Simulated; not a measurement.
# Ti2Ni2Sn2, PBE: a self-consistent calculation at fixed positions

Program: an electronic-structure code (development build), plane waves with its own PAW datasets. The cell is a crystal's, with a point defect. It was generated, and needn't be a real material.

## Input

Lengths are in Å, energies in eV and positions fractional. Keys for the starting density, mixing and convergence are left out.

```yaml
crystal:
  lattice:
    - [-2.981523, 5.854764, 2.869233]
    - [2.937828, -0.044681, 2.9149]
    - [2.930607, 2.920655, -0.037461]
  atoms:
    - { symbol: Ti, position: [0.105987, 0.385889, 0.265757] }
    - { symbol: Ni, position: [0.621471, 0.855707, 0.279577] }
    - { symbol: Ni, position: [0.990753, 0.000465, 0.974402] }
    - { symbol: Ti, position: [0.476831, 0.454481, 0.030181] }
    - { symbol: Sn, position: [0.26006, 0.76061, 0.474035] }
    - { symbol: Sn, position: [0.765965, 0.236387, 0.464162] }
kpoints:
  mp_grid: { grid: [3, 5, 5], shift: [0.5, 0.5, 0.0] }
magnetization:
  spin_polarized: false
scf:
  occupations: { method: fermi_dirac, width: 0.0161 }
  lower_state_search: "off"
hamiltonian:
  pseudopotentials: { kind: paw }
  xc: pbe
basis:
  ecutwfc: 420
```

## Result

- Free energy: -28725.6708 eV per cell, -4787.6118 eV per atom (its zero depends on the PAW datasets)
- Energy extrapolated to zero smearing: -28725.6688 eV per cell
- Valence electrons: 88
- k-points at the start of the run: 38
- Spin: not polarised

Electrons near each atom are the smooth valence density's integral over a sphere (radii in Å: Ti 1.40, Ni 1.38, Sn 1.40). The spheres may overlap, only waves up to 11 Å⁻¹ are summed, and the values aren't ionic charges.

| Atom | Electrons |
|---|---|
| Ti 1 | 11.60 |
| Ni 2 | 18.05 |
| Ni 3 | 17.69 |
| Ti 4 | 11.03 |
| Sn 5 | 12.75 |
| Sn 6 | 12.63 |

Long-wave Fourier components of the smooth valence density, as its integral over the cell times exp(-iG·r), in electrons:

| h k l | d, Å | Re | Im |
|---|---|---|---|
| 1 0 0 | 6.763 | 2.98 | 4.45 |
| 1 0 1 | 3.551 | 12.4 | 6.14 |
| 0 1 0 | 3.546 | 10.9 | 3.73 |
| 0 1 1 | 3.527 | 9.14 | -3.15 |
| 1 -1 0 | 3.417 | 4.26 | 23.7 |
| 0 0 1 | 3.406 | 0.82 | -24.9 |
| 2 0 0 | 3.381 | 6.64 | -15.2 |
| 1 1 1 | 3.348 | 5.02 | 25.1 |
| 1 -1 -1 | 2.945 | 15.4 | -8.74 |
| 2 0 1 | 2.935 | 15.5 | 5.82 |
| 1 1 0 | 2.922 | 15.2 | 0.26 |
| 2 -1 0 | 2.716 | -2.19 | -0.70 |
| 1 0 -1 | 2.703 | 2.45 | -8.56 |
| 2 1 1 | 2.656 | 2.35 | -2.88 |

This state isn't known to be the ground state.
